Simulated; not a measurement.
# La4Ge8Si4Li2, a composed functional: a self-consistent calculation at fixed positions

Program: an electronic-structure code (development build), plane waves with its own PAW datasets. The cell is strained, with displaced atoms. It was generated, and needn't be a real material.

## Input

Lengths are in Å, energies in eV and positions fractional. Keys for the starting density, mixing and convergence are left out.

```yaml
crystal:
  lattice:
    - [8.387781, -0.025676, -0.147263]
    - [2.129561, -10.208793, -0.063257]
    - [0.077613, -0.01097, -4.222201]
  atoms:
    - { symbol: La, position: [0.083144, 0.661767, 0.996145] }
    - { symbol: La, position: [0.5761, 0.672285, 0.004825] }
    - { symbol: La, position: [0.407492, 0.328451, 0.030015] }
    - { symbol: La, position: [0.929194, 0.322752, 0.008404] }
    - { symbol: Ge, position: [0.03959, 0.886867, 0.502589] }
    - { symbol: Ge, position: [0.53002, 0.881701, 0.508866] }
    - { symbol: Ge, position: [0.464911, 0.109178, 0.489567] }
    - { symbol: Ge, position: [0.972117, 0.120135, 0.503097] }
    - { symbol: Ge, position: [0.225553, 0.121806, 0.982978] }
    - { symbol: Ge, position: [0.731808, 0.10799, 0.989761] }
    - { symbol: Ge, position: [0.27506, 0.886785, 0.009245] }
    - { symbol: Ge, position: [0.784465, 0.886193, 0.022587] }
    - { symbol: Si, position: [0.151101, 0.427627, 0.491212] }
    - { symbol: Si, position: [0.646186, 0.431591, 0.507993] }
    - { symbol: Si, position: [0.363396, 0.574532, 0.526172] }
    - { symbol: Si, position: [0.840468, 0.572798, 0.518728] }
    - { symbol: Li, position: [0.995741, 0.997257, 0.011167] }
    - { symbol: Li, position: [0.496243, 0.00146, 0.014297] }
kpoints:
  mp_grid: { grid: [3, 2, 4], shift: [0.5, 0.5, 0.5] }
magnetization:
  spin_polarized: false
scf:
  occupations: { method: fermi_dirac }
  lower_state_search: "off"
hamiltonian:
  pseudopotentials: { kind: paw }
  xc: { exchange: r2scan, correlation: pbesol }
basis:
  ecutwfc: 500
```

## Result

- Free energy: -62547.2967 eV per cell, -3474.8498 eV per atom (its zero depends on the PAW datasets)
- Energy extrapolated to zero smearing: -62547.2033 eV per cell
- Valence electrons: 178
- k-points at the start of the run: 12
- Spin: not polarised

Electrons near each atom are the smooth valence density's integral over a sphere (radii in Å: La 1.40, Ge 1.40, Si 1.40, Li 1.40). The spheres may overlap, only waves up to 11 Å⁻¹ are summed, and the values aren't ionic charges.

| Atom | Electrons |
|---|---|
| La 1 | 8.26 |
| La 2 | 8.32 |
| La 3 | 8.29 |
| La 4 | 8.31 |
| Ge 5 | 13.07 |
| Ge 6 | 13.12 |
| Ge 7 | 13.12 |
| Ge 8 | 13.11 |
| Ge 9 | 13.14 |
| Ge 10 | 13.14 |
| Ge 11 | 13.09 |
| Ge 12 | 13.14 |
| Si 13 | 3.32 |
| Si 14 | 3.31 |
| Si 15 | 3.33 |
| Si 16 | 3.31 |
| Li 17 | 3.83 |
| Li 18 | 3.76 |

Long-wave Fourier components of the smooth valence density, as its integral over the cell times exp(-iG·r), in electrons:

| h k l | d, Å | Re | Im |
|---|---|---|---|
| 0 1 0 | 10.202 | 54.6 | -0.31 |
| 1 0 0 | 8.202 | 1.16 | -2.67 |
| 1 1 0 | 7.157 | -0.92 | -2.04 |
| 1 -1 0 | 5.830 | 1.89 | 2.42 |
| 0 2 0 | 5.101 | 7.42 | -0.72 |
| 1 2 0 | 4.800 | -0.32 | 1.43 |
| 0 0 1 | 4.220 | 21.1 | -1.38 |
| 2 1 0 | 4.111 | 16.6 | 2.49 |
| 2 0 0 | 4.101 | 13.4 | 1.69 |
| 1 -2 0 | 3.978 | -1.63 | 1.51 |
| 0 1 1 | 3.907 | 0.69 | -0.75 |
| 0 1 -1 | 3.893 | -0.07 | -0.23 |
| 1 0 1 | 3.806 | 2.28 | 1.14 |
| 1 0 -1 | 3.701 | 0.95 | -0.99 |

This state isn't known to be the ground state.
